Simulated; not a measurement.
# FeSe2, HSE06: a self-consistent calculation at fixed positions

Program: an electronic-structure code (development build), plane waves with its own PAW datasets. The cell is a known structure type with other elements put in, at an estimated volume. It was generated, and needn't be a real material.

## Input

Lengths are in Å, energies in eV and positions fractional. Keys for the starting density, mixing and convergence are left out.

```yaml
crystal:
  lattice:
    - [3.511113, 0.0, 0.0]
    - [-1.755557, 3.040717, 0.0]
    - [0.0, 0.0, 6.096196]
  atoms:
    - { symbol: Fe, position: [0.0, 0.0, 0.0], spin: 4.0 }
    - { symbol: Se, position: [0.33333, 0.66667, 0.2491], spin: 0.0 }
    - { symbol: Se, position: [0.66667, 0.33333, 0.7509], spin: 0.0 }
kpoints:
  mp_grid: { grid: [6, 6, 3], shift: [0, 0, 0] }
magnetization:
  spin_polarized: true
scf:
  occupations: { method: gaussian, width: 0.0223 }
hamiltonian:
  pseudopotentials: { kind: paw }
  xc: hse06
basis:
  ecutwfc: 420
```

## Result

- Free energy: -15420.6065 eV per cell, -5140.2022 eV per atom (its zero depends on the PAW datasets)
- Energy extrapolated to zero smearing: -15420.6062 eV per cell
- Valence electrons: 48
- k-points at the start of the run: 17
- Spin: collinear
- Total spin moment of the cell: about 4.1 μB

Electrons near each atom are the smooth valence density's integral over a sphere (radii in Å: Fe 1.40, Se 1.40). The spheres may overlap, only waves up to 11 Å⁻¹ are summed, and the values aren't ionic charges. The spin moments are the program's own, from other spheres that don't overlap.

| Atom | Electrons | Spin moment, μB |
|---|---|---|
| Fe 1 | 15.32 | 3.76 |
| Se 2 | 15.01 | 0.07 |
| Se 3 | 15.01 | 0.07 |

Long-wave Fourier components of the smooth valence density, as the integral over the cell of the density times exp(-iG·r), in electrons:

| h k l | d, Å | Re | Im |
|---|---|---|---|
| 0 0 1 | 6.096 | 14.6 | 0.00 |
| 0 0 2 | 3.048 | -10.6 | 0.00 |
| 0 1 0 | 3.041 | 0.36 | 0.00 |
| 1 0 0 | 3.041 | 0.36 | 0.00 |
| 1 -1 0 | 3.041 | 0.36 | 0.00 |
| 0 1 1 | 2.721 | 28.1 | 0.00 |
| 0 1 -1 | 2.721 | -7.08 | 0.00 |
| 1 0 1 | 2.721 | -7.08 | 0.00 |
| 1 0 -1 | 2.721 | 28.1 | 0.00 |
| 1 -1 1 | 2.721 | 28.1 | 0.00 |
| 1 -1 -1 | 2.721 | -7.08 | 0.00 |
| 0 1 2 | 2.153 | 17.4 | 0.00 |
| 0 1 -2 | 2.153 | 17.0 | 0.00 |
| 1 0 2 | 2.153 | 17.0 | 0.00 |

This state isn't known to be the ground state.
